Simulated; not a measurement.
# Re2Al2Cl, a composed functional +U: a self-consistent calculation at fixed positions

Program: an electronic-structure code (development build), plane waves with its own PAW datasets. The cell is a known structure type with other elements put in, then strained and with its atoms displaced. It was generated, and needn't be a real material.

## Input

Lengths are in Å, energies in eV and positions fractional. Keys for the starting density, mixing and convergence are left out.

```yaml
crystal:
  lattice:
    - [0.010455, 3.6313, 0.022063]
    - [3.55314, 0.010455, -0.001107]
    - [1.783638, 1.7842, -5.87278]
  atoms:
    - { symbol: Re, position: [0.116068, 0.192125, 0.702986] }
    - { symbol: Re, position: [0.785381, 0.882475, 0.283656] }
    - { symbol: Al, position: [0.779299, 0.263191, 0.482743] }
    - { symbol: Al, position: [0.203154, 0.79911, 0.495812] }
    - { symbol: Cl, position: [0.42035, 0.502337, 0.023185] }
kpoints:
  mp_grid: { grid: [5, 5, 3], shift: [0.5, 0.5, 0.5] }
magnetization:
  spin_polarized: false
scf:
  occupations: { method: gaussian, width: 0.0352 }
  lower_state_search: "off"
hamiltonian:
  pseudopotentials: { kind: paw }
  xc:
    exchange: { pbe: { weight: 1.0, kappa: 1.219, mu: 0.2197 } }
    correlation: { pbe: { weight: 1.0, beta: 0.0683 } }
  hubbard:
    projectors: all-electron-ortho-atomic
    sites: [{ species: Re, l: d, u_eff: 1.96 }]
basis:
  ecutwfc: 420
```

## Result

- Free energy: -23895.6122 eV per cell, -4779.1224 eV per atom (its zero depends on the PAW datasets)
- Energy extrapolated to zero smearing: -23895.6109 eV per cell
- Valence electrons: 43
- k-points at the start of the run: 38
- Spin: not polarised

Electrons near each atom are the smooth valence density's integral over a sphere (radii in Å: Re 1.40, Al 1.40, Cl 1.28). The spheres may overlap, only waves up to 11 Å⁻¹ are summed, and the values aren't ionic charges.

| Atom | Electrons |
|---|---|
| Re 1 | 14.23 |
| Re 2 | 14.29 |
| Al 3 | 4.52 |
| Al 4 | 4.45 |
| Cl 5 | 6.13 |

Eigenvalues of the Hubbard occupation matrices (for one spin):

- Re 1 5d: 0.53 0.61 0.68 0.76 0.78
- Re 2 5d: 0.44 0.60 0.72 0.77 0.84

Long-wave Fourier components of the smooth valence density, as its integral over the cell times exp(-iG·r), in electrons:

| h k l | d, Å | Re | Im |
|---|---|---|---|
| 0 0 1 | 5.883 | -4.86 | -1.39 |
| 1 0 0 | 3.482 | 6.06 | 0.98 |
| 1 0 1 | 3.458 | 8.26 | 3.11 |
| 0 1 1 | 3.402 | 7.75 | -1.69 |
| 0 1 0 | 3.401 | 6.42 | -2.40 |
| 0 0 2 | 2.942 | -9.66 | -1.99 |
| 1 0 -1 | 2.681 | -16.4 | -5.55 |
| 1 0 2 | 2.648 | -14.1 | -5.41 |
| 0 1 2 | 2.634 | -15.2 | 2.75 |
| 0 1 -1 | 2.632 | -16.0 | 3.43 |
| 1 1 1 | 2.547 | 15.3 | 2.48 |
| 1 -1 0 | 2.532 | 13.5 | 8.24 |
| 1 1 0 | 2.344 | -3.10 | 0.57 |
| 1 -1 -1 | 2.334 | -1.54 | -0.59 |

This state isn't known to be the ground state.
